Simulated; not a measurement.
# Pr2NO3Al, a composed functional: a self-consistent calculation at fixed positions

Program: an electronic-structure code (development build), plane waves with its own PAW datasets. The cell is a known structure type with other elements put in, at an estimated volume. It was generated, and needn't be a real material.

## Input

Lengths are in Å, energies in eV and positions fractional. Keys for the starting density, mixing and convergence are left out.

```yaml
crystal:
  lattice:
    - [0.0, 3.74386, 0.0]
    - [3.74386, 0.0, 0.0]
    - [1.87193, 1.87193, -6.331445]
  atoms:
    - { symbol: Pr, position: [0.6517, 0.6517, 0.6966] }
    - { symbol: "N", position: [0.17, 0.17, 0.66] }
    - { symbol: O, position: [0.5086, 0.0086, 0.9828] }
    - { symbol: O, position: [0.0086, 0.5086, 0.9828] }
    - { symbol: Al, position: [0.0, 0.0, 0.0] }
    - { symbol: O, position: [0.8335, 0.8335, 0.333] }
    - { symbol: Pr, position: [0.3649, 0.3649, 0.2702] }
kpoints:
  mp_grid: { grid: [5, 5, 3], shift: [0.5, 0.5, 0.0] }
magnetization:
  spin_polarized: false
scf:
  occupations: { method: fermi_dirac, width: 0.0117 }
  lower_state_search: "off"
hamiltonian:
  pseudopotentials: { kind: paw }
  xc:
    exchange: { pbe: { weight: 1.0, kappa: 1.196, mu: 0.2594 } }
    correlation: { pbe: { weight: 1.0, beta: 0.047 } }
basis:
  ecutwfc: 420
```

## Result

- Free energy: -16655.9480 eV per cell, -2379.4211 eV per atom (its zero depends on the PAW datasets)
- Energy extrapolated to zero smearing: -16655.9360 eV per cell
- Valence electrons: 52
- k-points at the start of the run: 24
- Spin: not polarised

Electrons near each atom are the smooth valence density's integral over a sphere (radii in Å: Pr 1.40, N 1.02, O 0.95, Al 1.40). The spheres may overlap, only waves up to 11 Å⁻¹ are summed, and the values aren't ionic charges.

| Atom | Electrons |
|---|---|
| Pr 1 | 10.44 |
| N 2 | 4.78 |
| O 3 | 5.84 |
| O 4 | 5.84 |
| Al 5 | 3.69 |
| O 6 | 5.69 |
| Pr 7 | 10.46 |

Long-wave Fourier components of the smooth valence density, as its integral over the cell times exp(-iG·r), in electrons:

| h k l | d, Å | Re | Im |
|---|---|---|---|
| 0 0 1 | 6.331 | 3.16 | -0.14 |
| 0 1 0 | 3.590 | -3.46 | 1.20 |
| 0 1 1 | 3.590 | -3.46 | -1.20 |
| 1 0 0 | 3.590 | -3.46 | 1.20 |
| 1 0 1 | 3.590 | -3.46 | -1.20 |
| 0 0 2 | 3.166 | -4.72 | 0.42 |
| 0 1 2 | 2.801 | 1.79 | 1.22 |
| 0 1 -1 | 2.801 | 1.79 | -1.22 |
| 1 0 2 | 2.801 | 1.79 | 1.22 |
| 1 0 -1 | 2.801 | 1.79 | -1.22 |
| 1 1 1 | 2.647 | 8.47 | 0.00 |
| 1 -1 0 | 2.647 | 8.47 | 0.00 |
| 1 1 0 | 2.442 | -12.9 | 2.01 |
| 1 1 2 | 2.442 | -12.9 | -2.01 |

This state isn't known to be the ground state.
